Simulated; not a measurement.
# K4F4O4, a composed functional: a self-consistent calculation at fixed positions

Program: an electronic-structure code (development build), plane waves with its own PAW datasets. The cell is a known structure type with other elements put in, at an estimated volume. It was generated, and needn't be a real material.

## Input

Lengths are in Å, energies in eV and positions fractional. Keys for the starting density, mixing and convergence are left out.

```yaml
crystal:
  lattice:
    - [6.045185, 0.0, 0.0]
    - [0.0, 4.036951, 0.0]
    - [-2.751332, 0.0, 7.413949]
  atoms:
    - { symbol: K, position: [0.764, 0.257, 0.059] }
    - { symbol: K, position: [0.736, 0.757, 0.441] }
    - { symbol: K, position: [0.236, 0.743, 0.941] }
    - { symbol: K, position: [0.264, 0.243, 0.559] }
    - { symbol: F, position: [0.306, 0.139, 0.237] }
    - { symbol: F, position: [0.194, 0.639, 0.263] }
    - { symbol: F, position: [0.694, 0.861, 0.763] }
    - { symbol: F, position: [0.806, 0.361, 0.737] }
    - { symbol: O, position: [0.445, 0.264, 0.211] }
    - { symbol: O, position: [0.055, 0.764, 0.289] }
    - { symbol: O, position: [0.555, 0.736, 0.789] }
    - { symbol: O, position: [0.945, 0.236, 0.711] }
kpoints:
  mp_grid: { grid: [3, 5, 3], shift: [0.5, 0.5, 0.0] }
magnetization:
  spin_polarized: false
scf:
  occupations: { method: fermi_dirac, width: 0.0712 }
  lower_state_search: "off"
hamiltonian:
  pseudopotentials: { kind: paw }
  xc: { exchange: r2scan, correlation: pbe }
basis:
  ecutwfc: 500
```

## Result

- Free energy: -11652.4462 eV per cell, -971.0372 eV per atom (its zero depends on the PAW datasets)
- Energy extrapolated to zero smearing: -11652.4462 eV per cell
- Valence electrons: 88
- k-points at the start of the run: 15
- Spin: not polarised

Electrons near each atom are the smooth valence density's integral over a sphere (radii in Å: K 1.40, F 0.96, O 0.95). The spheres may overlap, only waves up to 11 Å⁻¹ are summed, and the values aren't ionic charges.

| Atom | Electrons |
|---|---|
| K 1 | 7.88 |
| K 2 | 7.88 |
| K 3 | 7.88 |
| K 4 | 7.88 |
| F 5 | 7.81 |
| F 6 | 7.81 |
| F 7 | 7.81 |
| F 8 | 7.81 |
| O 9 | 7.01 |
| O 10 | 7.01 |
| O 11 | 7.01 |
| O 12 | 7.01 |

Long-wave Fourier components of the smooth valence density, as its integral over the cell times exp(-iG·r), in electrons:

| h k l | d, Å | Re | Im |
|---|---|---|---|
| 1 0 -1 | 5.524 | 17.2 | 0.00 |
| 1 0 1 | 3.896 | -23.4 | 0.00 |
| 0 0 2 | 3.707 | -23.3 | 0.00 |
| 0 1 1 | 3.545 | -0.18 | 0.00 |
| 0 1 -1 | 3.545 | -0.18 | 0.00 |
| 1 1 0 | 3.288 | -3.10 | 0.00 |
| 1 -1 0 | 3.288 | -3.10 | 0.00 |
| 1 1 -1 | 3.260 | -4.88 | 0.00 |
| 1 -1 -1 | 3.260 | 4.88 | 0.00 |
| 2 0 0 | 2.834 | -21.1 | 0.00 |
| 1 1 1 | 2.803 | 35.4 | 0.00 |
| 1 -1 1 | 2.803 | -35.4 | 0.00 |
| 2 0 -2 | 2.762 | -19.4 | 0.00 |
| 1 1 -2 | 2.751 | 5.03 | 0.00 |

This state isn't known to be the ground state.
